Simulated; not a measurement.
# Co4Sc2Sn2, PBE: a self-consistent calculation at fixed positions

Program: an electronic-structure code (development build), plane waves with its own PAW datasets. The cell is strained, with displaced atoms. It was generated, and needn't be a real material.

## Input

Lengths are in Å, energies in eV and positions fractional. Keys for the starting density, mixing and convergence are left out.

```yaml
crystal:
  lattice:
    - [-3.182691, -0.020308, 3.160309]
    - [3.212966, 0.028821, 3.190584]
    - [0.049128, 6.113378, 0.008513]
  atoms:
    - { symbol: Co, position: [0.987635, 0.507024, 0.244525], spin: 3, spin_axis: [-0.32779, 0.94416, -0.0334] }
    - { symbol: Co, position: [0.503904, 0.01701, 0.751004], spin: 3, spin_axis: [0.25088, 0.81016, 0.52981] }
    - { symbol: Co, position: [0.996294, 0.501911, 0.744924], spin: 3, spin_axis: [0.16207, -0.54673, 0.82148] }
    - { symbol: Co, position: [0.509476, 0.001589, 0.25381], spin: 3, spin_axis: [-0.4614, 0.84898, -0.25756] }
    - { symbol: Sc, position: [0.991517, 0.018264, 0.491717] }
    - { symbol: Sc, position: [0.50949, 0.490598, 0.001352] }
    - { symbol: Sn, position: [0.001749, 0.99089, 0.005876] }
    - { symbol: Sn, position: [0.523399, 0.492193, 0.509184] }
kpoints:
  mp_grid: { grid: [4, 4, 3], shift: [0.0, 0.0, 0.5] }
magnetization:
  noncollinear: true
  spin_orbit: false
scf:
  occupations: { method: fermi_dirac, width: 0.1413 }
hamiltonian:
  pseudopotentials: { kind: paw }
  xc: pbe
basis:
  ecutwfc: 420
```

## Result

- Free energy: -36827.5124 eV per cell, -4603.4390 eV per atom (its zero depends on the PAW datasets)
- Energy extrapolated to zero smearing: -36827.3551 eV per cell
- Valence electrons: 118
- k-points at the start of the run: 48
- Spin: spinor wavefunctions
- Total spin moment of the cell: about (-0.2, 1.5, 1.2) μB

Electrons near each atom are the smooth valence density's integral over a sphere (radii in Å: Co 1.39, Sc 1.40, Sn 1.40). The spheres may overlap, only waves up to 11 Å⁻¹ are summed, and the values aren't ionic charges. The spin moments are the program's own, under a smooth weight round each atom that overlaps its neighbours', so an atom can show some of a neighbour's spin and they needn't add up to the total.

| Atom | Electrons | Spin moment (x, y, z), μB |
|---|---|---|
| Co 1 | 16.71 | -0.26, 0.65, 0.01 |
| Co 2 | 16.68 | 0.17, 0.21, 0.68 |
| Co 3 | 16.69 | 0.17, 0.22, 0.68 |
| Co 4 | 16.69 | -0.26, 0.66, 0.01 |
| Sc 5 | 9.77 | 0.01, -0.08, -0.06 |
| Sc 6 | 9.76 | 0.01, -0.08, -0.06 |
| Sn 7 | 12.45 | 0.00, -0.01, -0.01 |
| Sn 8 | 12.48 | 0.00, -0.01, -0.01 |

Long-wave Fourier components of the smooth valence density, as the integral over the cell of the density times exp(-iG·r), in electrons:

| h k l | d, Å | Re | Im |
|---|---|---|---|
| 0 0 1 | 6.113 | -0.22 | -0.31 |
| 0 1 0 | 4.528 | -0.12 | -2.28 |
| 1 0 0 | 4.485 | 0.10 | 5.15 |
| 0 1 1 | 3.661 | 5.75 | 0.12 |
| 1 0 -1 | 3.632 | 3.20 | -0.23 |
| 0 1 -1 | 3.616 | 2.14 | 2.72 |
| 1 0 1 | 3.600 | 5.53 | -2.61 |
| 1 -1 0 | 3.197 | -21.7 | -4.44 |
| 1 1 0 | 3.175 | -21.5 | 1.17 |
| 0 0 2 | 3.056 | -21.6 | -1.94 |
| 1 -1 -1 | 2.852 | -0.30 | -0.56 |
| 1 1 1 | 2.821 | -0.75 | 1.32 |
| 1 -1 1 | 2.815 | 1.06 | -1.09 |
| 1 1 -1 | 2.815 | 1.23 | 1.59 |

This state isn't known to be the ground state.
